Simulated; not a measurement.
# KF3Co, HSE06: a self-consistent calculation at fixed positions

Program: an electronic-structure code (development build), plane waves with its own PAW datasets. The cell is strained, with displaced atoms. It was generated, and needn't be a real material.

## Input

Lengths are in Å, energies in eV and positions fractional. Keys for the starting density, mixing and convergence are left out.

```yaml
crystal:
  lattice:
    - [4.089685, -0.057506, 0.04662]
    - [-0.057506, 4.023177, -0.027184]
    - [0.04662, -0.027184, 4.072867]
  atoms:
    - { symbol: K, position: [0.996573, 0.00614, 0.006251], spin: 0.0 }
    - { symbol: F, position: [0.014832, 0.506582, 0.494175], spin: 0.0 }
    - { symbol: F, position: [0.495767, 0.99221, 0.508953], spin: 0.0 }
    - { symbol: F, position: [0.514931, 0.500621, 0.001625], spin: 0.0 }
    - { symbol: Co, position: [0.509712, 0.502508, 0.482001], spin: 3.0 }
kpoints:
  mp_grid: { grid: [5, 5, 5], shift: [0, 0, 0] }
magnetization:
  spin_polarized: true
scf:
  occupations: { method: fermi_dirac, width: 0.102 }
hamiltonian:
  pseudopotentials: { kind: paw }
  xc: hse06
basis:
  ecutwfc: 420
```

## Result

- Free energy: -9092.0739 eV per cell, -1818.4148 eV per atom (its zero depends on the PAW datasets)
- Energy extrapolated to zero smearing: -9092.0739 eV per cell
- Valence electrons: 47
- k-points at the start of the run: 63
- Spin: collinear
- Total spin moment of the cell: about 3.0 μB

Electrons near each atom are the smooth valence density's integral over a sphere (radii in Å: K 1.40, F 0.96, Co 1.39). The spheres may overlap, only waves up to 11 Å⁻¹ are summed, and the values aren't ionic charges. The spin moments are the program's own, from other spheres that don't overlap.

| Atom | Electrons | Spin moment, μB |
|---|---|---|
| K 1 | 7.82 | 0.00 |
| F 2 | 6.78 | 0.06 |
| F 3 | 6.78 | 0.06 |
| F 4 | 6.78 | 0.06 |
| Co 5 | 16.47 | 2.62 |

Long-wave Fourier components of the smooth valence density, as its integral over the cell times exp(-iG·r), in electrons:

| h k l | d, Å | Re | Im |
|---|---|---|---|
| 1 0 0 | 4.088 | -13.9 | 0.82 |
| 0 0 1 | 4.072 | -13.8 | -1.77 |
| 0 1 0 | 4.022 | -13.9 | 0.57 |
| 1 0 1 | 2.918 | 11.7 | 1.27 |
| 1 -1 0 | 2.908 | 11.6 | -0.34 |
| 0 1 -1 | 2.880 | 11.6 | -2.60 |
| 1 0 -1 | 2.853 | 11.4 | -0.22 |
| 0 1 1 | 2.843 | 11.4 | 0.90 |
| 1 1 0 | 2.827 | 11.5 | -1.22 |
| 1 -1 1 | 2.395 | 7.27 | -1.60 |
| 1 -1 -1 | 2.338 | 7.11 | 1.47 |
| 1 1 1 | 2.329 | 6.94 | -1.48 |
| 1 1 -1 | 2.315 | 6.95 | 1.54 |
| 2 0 0 | 2.044 | 25.0 | -2.38 |

This state isn't known to be the ground state. A hybrid can settle in a wrong state on a partly filled d or f shell, so these values are doubtful.
